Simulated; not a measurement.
# Ru4Se8, PBE: a self-consistent calculation at fixed positions

Program: an electronic-structure code (development build), plane waves with its own PAW datasets. The cell is disordered. It was generated, and needn't be a real material.

## Input

Lengths are in Å, energies in eV and positions fractional. Keys for the starting density, mixing and convergence are left out.

```yaml
crystal:
  lattice:
    - [5.493044, 0.564857, 0.198269]
    - [0.011309, 5.636443, 0.337519]
    - [0.32932, 0.752163, 6.996589]
  atoms:
    - { symbol: Ru, position: [0.982769, 0.000482, 0.781233] }
    - { symbol: Ru, position: [0.612571, 0.108062, 0.072815] }
    - { symbol: Ru, position: [0.398007, 0.653968, 0.772408] }
    - { symbol: Ru, position: [0.736772, 0.600795, 0.060961] }
    - { symbol: Se, position: [0.955026, 0.546464, 0.551968] }
    - { symbol: Se, position: [0.596306, 0.8164, 0.418684] }
    - { symbol: Se, position: [0.338663, 0.538891, 0.304589] }
    - { symbol: Se, position: [0.773012, 0.197945, 0.452506] }
    - { symbol: Se, position: [0.003114, 0.864399, 0.232379] }
    - { symbol: Se, position: [0.171551, 0.346377, 0.049574] }
    - { symbol: Se, position: [0.410123, 0.199548, 0.698627] }
    - { symbol: Se, position: [0.229217, 0.118192, 0.401473] }
kpoints:
  mp_grid: { grid: [4, 3, 3], shift: [0.5, 0.0, 0.5] }
magnetization:
  spin_polarized: false
scf:
  occupations: { method: fermi_dirac }
  lower_state_search: "off"
hamiltonian:
  pseudopotentials: { kind: paw }
  xc: pbe
basis:
  ecutwfc: 420
```

## Result

- Free energy: -67254.0186 eV per cell, -5604.5016 eV per atom (its zero depends on the PAW datasets)
- Energy extrapolated to zero smearing: -67253.8063 eV per cell
- Valence electrons: 192
- k-points at the start of the run: 18
- Spin: not polarised

Electrons near each atom are the smooth valence density's integral over a sphere (radii in Å: Ru 1.40, Se 1.40). The spheres may overlap, only waves up to 11 Å⁻¹ are summed, and the values aren't ionic charges.

| Atom | Electrons |
|---|---|
| Ru 1 | 14.76 |
| Ru 2 | 14.91 |
| Ru 3 | 14.81 |
| Ru 4 | 14.88 |
| Se 5 | 15.06 |
| Se 6 | 15.36 |
| Se 7 | 15.29 |
| Se 8 | 15.23 |
| Se 9 | 15.27 |
| Se 10 | 15.06 |
| Se 11 | 15.06 |
| Se 12 | 15.38 |

Long-wave Fourier components of the smooth valence density, as its integral over the cell times exp(-iG·r), in electrons:

| h k l | d, Å | Re | Im |
|---|---|---|---|
| 0 0 1 | 6.926 | -15.4 | -17.5 |
| 0 1 0 | 5.544 | 4.57 | -6.07 |
| 1 0 0 | 5.478 | -1.65 | -4.35 |
| 0 1 1 | 4.706 | -0.76 | 0.89 |
| 1 0 1 | 4.467 | 4.44 | -2.97 |
| 1 0 -1 | 4.144 | -6.17 | 5.28 |
| 1 1 0 | 4.090 | -8.21 | 12.1 |
| 0 1 -1 | 4.029 | -12.8 | -0.68 |
| 1 1 1 | 3.825 | 6.17 | 14.4 |
| 1 -1 0 | 3.728 | 17.6 | 8.75 |
| 0 0 2 | 3.463 | 2.62 | 2.52 |
| 1 -1 -1 | 3.359 | 6.88 | 4.35 |
| 1 1 -1 | 3.281 | -4.40 | 4.45 |
| 1 -1 1 | 3.212 | 17.9 | -3.58 |

This state isn't known to be the ground state.
